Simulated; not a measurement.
# AlTiCu2Mg5Te5, PBE: a self-consistent calculation at fixed positions

Program: an electronic-structure code (development build), plane waves with its own PAW datasets. The cell is a stack of two films. It was generated, and needn't be a real material.

## Input

Lengths are in Å, energies in eV and positions fractional. Keys for the starting density, mixing and convergence are left out.

```yaml
crystal:
  lattice:
    - [4.479903, 0.007521, 0.010906]
    - [-2.233438, 3.847378, 0.069382]
    - [0.055521, 0.439924, 21.832246]
  atoms:
    - { symbol: Al, position: [0.16813, 0.13043, 0.054789] }
    - { symbol: Ti, position: [0.798937, 0.381044, 0.143891] }
    - { symbol: Cu, position: [0.426784, 0.776709, 0.10913] }
    - { symbol: Cu, position: [0.756359, 0.423091, 0.021125] }
    - { symbol: Mg, position: [0.782021, 0.799382, 0.235044] }
    - { symbol: Mg, position: [0.006996, 0.423171, 0.397071] }
    - { symbol: Mg, position: [0.40058, 0.150759, 0.558423] }
    - { symbol: Mg, position: [0.653221, 0.745974, 0.726339] }
    - { symbol: Mg, position: [0.981614, 0.385952, 0.90764] }
    - { symbol: Te, position: [0.022522, 0.447815, 0.283373] }
    - { symbol: Te, position: [0.441096, 0.065951, 0.43676] }
    - { symbol: Te, position: [0.720634, 0.821523, 0.593541] }
    - { symbol: Te, position: [0.124468, 0.510113, 0.765699] }
    - { symbol: Te, position: [0.360206, 0.083094, 0.92986] }
kpoints:
  mp_grid: { grid: [5, 5, 1], shift: [0.5, 0.5, 0.0] }
magnetization:
  spin_polarized: false
scf:
  occupations: { method: fermi_dirac }
  lower_state_search: "off"
hamiltonian:
  pseudopotentials: { kind: paw }
  xc: pbe
basis:
  ecutwfc: 420
```

## Result

- Free energy: -60808.6295 eV per cell, -4343.4735 eV per atom (its zero depends on the PAW datasets)
- Energy extrapolated to zero smearing: -60808.5641 eV per cell
- Valence electrons: 183
- k-points at the start of the run: 13
- Spin: not polarised

Electrons near each atom are the smooth valence density's integral over a sphere (radii in Å: Al 1.40, Ti 1.40, Cu 1.40, Mg 1.40, Te 1.40). The spheres may overlap, only waves up to 11 Å⁻¹ are summed, and the values aren't ionic charges.

| Atom | Electrons |
|---|---|
| Al 1 | 1.92 |
| Ti 2 | 10.68 |
| Cu 3 | 18.46 |
| Cu 4 | 18.52 |
| Mg 5 | 9.04 |
| Mg 6 | 9.28 |
| Mg 7 | 9.05 |
| Mg 8 | 9.22 |
| Mg 9 | 9.12 |
| Te 10 | 14.33 |
| Te 11 | 14.36 |
| Te 12 | 14.29 |
| Te 13 | 14.34 |
| Te 14 | 14.33 |

Long-wave Fourier components of the smooth valence density, as its integral over the cell times exp(-iG·r), in electrons:

| h k l | d, Å | Re | Im |
|---|---|---|---|
| 0 0 1 | 21.819 | 18.8 | -12.1 |
| 0 0 2 | 10.910 | 13.3 | -11.2 |
| 0 0 3 | 7.273 | 3.73 | -7.82 |
| 0 0 4 | 5.455 | 2.26 | -0.70 |
| 0 0 5 | 4.364 | 0.65 | 17.2 |
| 1 0 0 | 3.877 | -5.00 | 14.8 |
| 1 -1 0 | 3.866 | -42.4 | 0.46 |
| 0 1 0 | 3.849 | -20.0 | -0.96 |
| 1 0 1 | 3.833 | 10.4 | 0.76 |
| 1 -1 -1 | 3.817 | -17.5 | -28.3 |
| 0 1 1 | 3.816 | -24.8 | 2.94 |
| 1 0 -1 | 3.802 | -6.36 | 10.6 |
| 1 -1 1 | 3.797 | -21.9 | 12.6 |
| 0 1 -1 | 3.765 | -19.8 | -10.7 |

This state isn't known to be the ground state.
